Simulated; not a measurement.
# Mn12Zn4N4, a composed functional: a self-consistent calculation at fixed positions

Program: an electronic-structure code (development build), plane waves with its own PAW datasets. The cell is strained, with displaced atoms. It was generated, and needn't be a real material.

## Input

Lengths are in Å, energies in eV and positions fractional. Keys for the starting density, mixing and convergence are left out.

```yaml
crystal:
  lattice:
    - [3.854968, 4.077992, -3.899544]
    - [-3.976789, 4.107188, 3.806919]
    - [3.913936, -0.107223, 3.851289]
  atoms:
    - { symbol: Mn, position: [0.384705, 0.135763, 0.74921] }
    - { symbol: Mn, position: [0.885218, 0.612587, 0.763635] }
    - { symbol: Mn, position: [0.123436, 0.366353, 0.248107] }
    - { symbol: Mn, position: [0.623761, 0.879653, 0.239143] }
    - { symbol: Mn, position: [0.982645, 0.981998, 0.500332] }
    - { symbol: Mn, position: [0.509706, 0.506341, 0.499116] }
    - { symbol: Mn, position: [0.748401, 0.255476, 0.988472] }
    - { symbol: Mn, position: [0.228558, 0.75345, 0.989745] }
    - { symbol: Mn, position: [0.369686, 0.120774, 0.235801] }
    - { symbol: Mn, position: [0.877093, 0.630143, 0.246761] }
    - { symbol: Mn, position: [0.121074, 0.390054, 0.741367] }
    - { symbol: Mn, position: [0.62407, 0.870246, 0.751368] }
    - { symbol: Zn, position: [0.99699, 0.998431, 0.992415] }
    - { symbol: Zn, position: [0.503147, 0.506942, 0.994657] }
    - { symbol: Zn, position: [0.755394, 0.25814, 0.507253] }
    - { symbol: Zn, position: [0.266879, 0.753143, 0.515213] }
    - { symbol: "N", position: [0.258333, 0.25439, 0.485762] }
    - { symbol: "N", position: [0.772647, 0.736809, 0.490496] }
    - { symbol: "N", position: [0.500931, 0.011067, 0.000902] }
    - { symbol: "N", position: [0.00356, 0.506161, 0.992684] }
kpoints:
  mp_grid: { grid: [3, 3, 4], shift: [0.0, 0.5, 0.0] }
magnetization:
  spin_polarized: false
scf:
  occupations: { method: fermi_dirac }
  lower_state_search: "off"
hamiltonian:
  pseudopotentials: { kind: paw }
  xc: { exchange: { b88: 0.89, slater: 0.11 }, correlation: vwn5 }
basis:
  ecutwfc: 420
```

## Result

- Free energy: -62021.0376 eV per cell, -3101.0519 eV per atom (its zero depends on the PAW datasets)
- Energy extrapolated to zero smearing: -62020.4005 eV per cell
- Valence electrons: 248
- k-points at the start of the run: 19
- Spin: not polarised

Electrons near each atom are the smooth valence density's integral over a sphere (radii in Å: Mn 1.40, Zn 1.40, N 1.02). The spheres may overlap, only waves up to 11 Å⁻¹ are summed, and the values aren't ionic charges.

| Atom | Electrons |
|---|---|
| Mn 1 | 14.84 |
| Mn 2 | 15.25 |
| Mn 3 | 14.84 |
| Mn 4 | 14.73 |
| Mn 5 | 14.72 |
| Mn 6 | 14.66 |
| Mn 7 | 14.68 |
| Mn 8 | 14.75 |
| Mn 9 | 15.11 |
| Mn 10 | 15.27 |
| Mn 11 | 14.95 |
| Mn 12 | 14.72 |
| Zn 13 | 11.36 |
| Zn 14 | 11.33 |
| Zn 15 | 11.35 |
| Zn 16 | 11.34 |
| N 17 | 5.07 |
| N 18 | 5.20 |
| N 19 | 5.16 |
| N 20 | 5.28 |

Long-wave Fourier components of the smooth valence density, as its integral over the cell times exp(-iG·r), in electrons:

| h k l | d, Å | Re | Im |
|---|---|---|---|
| 0 1 0 | 6.576 | -2.28 | 2.15 |
| 1 0 0 | 6.547 | 1.96 | 2.55 |
| 1 -1 0 | 5.493 | -2.51 | -3.34 |
| 0 0 1 | 5.487 | 3.00 | 3.69 |
| 0 1 -1 | 4.299 | 2.14 | 3.16 |
| 1 0 -1 | 4.249 | 1.38 | -0.70 |
| 1 0 1 | 4.163 | 0.89 | -0.50 |
| 0 1 1 | 4.133 | 1.00 | -3.74 |
| 1 1 0 | 4.090 | -25.9 | 2.39 |
| 1 -1 1 | 3.914 | -24.9 | -9.83 |
| 1 -1 -1 | 3.852 | -24.6 | 2.49 |
| 1 -2 0 | 3.348 | 1.88 | -1.41 |
| 1 1 -1 | 3.341 | 0.00 | -2.82 |
| 2 -1 0 | 3.337 | -2.38 | 0.93 |

This state isn't known to be the ground state.
